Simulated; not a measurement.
# LaAu2, r2SCAN: a self-consistent calculation at fixed positions

Program: an electronic-structure code (development build), plane waves with its own PAW datasets. The cell is a known structure type with other elements put in, at an estimated volume. It was generated, and needn't be a real material.

## Input

Lengths are in Å, energies in eV and positions fractional. Keys for the starting density, mixing and convergence are left out.

```yaml
crystal:
  lattice:
    - [2.275582, 3.941422, 0.0]
    - [-2.275582, 3.941422, 0.0]
    - [0.0, 0.0, 4.000205]
  atoms:
    - { symbol: La, position: [0.0, 0.0, 0.0] }
    - { symbol: Au, position: [0.3333, 0.3334, 0.5] }
    - { symbol: Au, position: [0.6666, 0.6667, 0.5] }
kpoints:
  mp_grid: { grid: [5, 5, 5], shift: [0.0, 0.0, 0.5] }
magnetization:
  spin_polarized: false
scf:
  occupations: { method: methfessel_paxton, width: 0.0739 }
  lower_state_search: "off"
hamiltonian:
  pseudopotentials: { kind: paw }
  xc: r2scan
basis:
  ecutwfc: 500
```

## Result

- Free energy: -32594.1811 eV per cell, -10864.7270 eV per atom (its zero depends on the PAW datasets)
- Energy extrapolated to zero smearing: -32594.1809 eV per cell
- Valence electrons: 49
- k-points at the start of the run: 27
- Spin: not polarised

Electrons near each atom are the smooth valence density's integral over a sphere (radii in Å: La 1.40, Au 1.40). The spheres may overlap, only waves up to 11 Å⁻¹ are summed, and the values aren't ionic charges.

| Atom | Electrons |
|---|---|
| La 1 | 8.12 |
| Au 2 | 18.06 |
| Au 3 | 18.06 |

Long-wave Fourier components of the smooth valence density, as the integral over the cell of the density times exp(-iG·r), in electrons:

| h k l | d, Å | Re | Im |
|---|---|---|---|
| 0 0 1 | 4.000 | -22.9 | 0.00 |
| 0 1 0 | 3.941 | -8.47 | 0.00 |
| 1 0 0 | 3.941 | -8.47 | 0.00 |
| 1 1 0 | 3.941 | -8.46 | 0.00 |
| 0 1 1 | 2.808 | 14.5 | 0.00 |
| 0 1 -1 | 2.808 | 14.5 | 0.00 |
| 1 0 1 | 2.808 | 14.5 | 0.00 |
| 1 0 -1 | 2.808 | 14.5 | 0.00 |
| 1 1 1 | 2.808 | 14.5 | 0.00 |
| 1 1 -1 | 2.808 | 14.5 | 0.00 |
| 1 -1 0 | 2.276 | 19.3 | 0.01 |
| 1 2 0 | 2.276 | 19.3 | -0.01 |
| 2 1 0 | 2.276 | 19.3 | 0.01 |
| 0 0 2 | 2.000 | 15.4 | 0.00 |

This state isn't known to be the ground state.
